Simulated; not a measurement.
# Ca4Sn4Pt4, r2SCAN: a self-consistent calculation at fixed positions

Program: an electronic-structure code (development build), plane waves with its own PAW datasets. The cell is a known structure type with other elements put in, then strained and with its atoms displaced. It was generated, and needn't be a real material.

## Input

Lengths are in Å, energies in eV and positions fractional. Keys for the starting density, mixing and convergence are left out.

```yaml
crystal:
  lattice:
    - [7.304627, -0.164656, -0.118937]
    - [-0.101512, 4.577657, -0.023114]
    - [-0.125742, -0.039636, 7.839642]
  atoms:
    - { symbol: Ca, position: [0.98732, 0.24486, 0.660324] }
    - { symbol: Ca, position: [0.478086, 0.738688, 0.200457] }
    - { symbol: Ca, position: [0.527728, 0.319979, 0.825077] }
    - { symbol: Ca, position: [0.933896, 0.800225, 0.310346] }
    - { symbol: Sn, position: [0.166968, 0.228891, 0.055985] }
    - { symbol: Sn, position: [0.31103, 0.788798, 0.574661] }
    - { symbol: Sn, position: [0.653237, 0.274998, 0.422678] }
    - { symbol: Sn, position: [0.81135, 0.740765, 0.9416] }
    - { symbol: Pt, position: [0.294615, 0.224248, 0.408314] }
    - { symbol: Pt, position: [0.230173, 0.716977, 0.85109] }
    - { symbol: Pt, position: [0.752158, 0.243422, 0.130804] }
    - { symbol: Pt, position: [0.674362, 0.80059, 0.583674] }
kpoints:
  mp_grid: { grid: [3, 4, 3], shift: [0.0, 0.5, 0.5] }
magnetization:
  spin_polarized: false
scf:
  occupations: { method: fermi_dirac }
  lower_state_search: "off"
hamiltonian:
  pseudopotentials: { kind: paw }
  xc: r2scan
basis:
  ecutwfc: 500
```

## Result

- Free energy: -81597.2302 eV per cell, -6799.7692 eV per atom (its zero depends on the PAW datasets)
- Energy extrapolated to zero smearing: -81597.1608 eV per cell
- Valence electrons: 168
- k-points at the start of the run: 18
- Spin: not polarised

Electrons near each atom are the smooth valence density's integral over a sphere (radii in Å: Ca 1.40, Sn 1.40, Pt 1.40). The spheres may overlap, only waves up to 11 Å⁻¹ are summed, and the values aren't ionic charges.

| Atom | Electrons |
|---|---|
| Ca 1 | 8.47 |
| Ca 2 | 8.52 |
| Ca 3 | 8.55 |
| Ca 4 | 8.56 |
| Sn 5 | 12.23 |
| Sn 6 | 12.81 |
| Sn 7 | 12.72 |
| Sn 8 | 12.34 |
| Pt 9 | 17.20 |
| Pt 10 | 17.21 |
| Pt 11 | 17.22 |
| Pt 12 | 17.19 |

Long-wave Fourier components of the smooth valence density, as its integral over the cell times exp(-iG·r), in electrons:

| h k l | d, Å | Re | Im |
|---|---|---|---|
| 0 0 1 | 7.836 | -7.21 | -0.81 |
| 1 0 0 | 7.296 | -11.3 | 2.94 |
| 1 0 -1 | 5.429 | 6.28 | 1.17 |
| 1 0 1 | 5.255 | 27.7 | 3.79 |
| 0 1 0 | 4.574 | 5.05 | -0.59 |
| 0 1 -1 | 3.970 | 17.1 | 3.92 |
| 1 -1 0 | 3.956 | 1.56 | 1.61 |
| 0 1 1 | 3.931 | -35.2 | -5.14 |
| 0 0 2 | 3.918 | 16.0 | 0.59 |
| 1 1 0 | 3.799 | 4.51 | -1.15 |
| 2 0 0 | 3.648 | -42.2 | -4.97 |
| 1 -1 -1 | 3.543 | 3.18 | 5.42 |
| 1 -1 1 | 3.520 | -10.6 | -6.40 |
| 1 0 -2 | 3.500 | -19.7 | 3.13 |

This state isn't known to be the ground state.
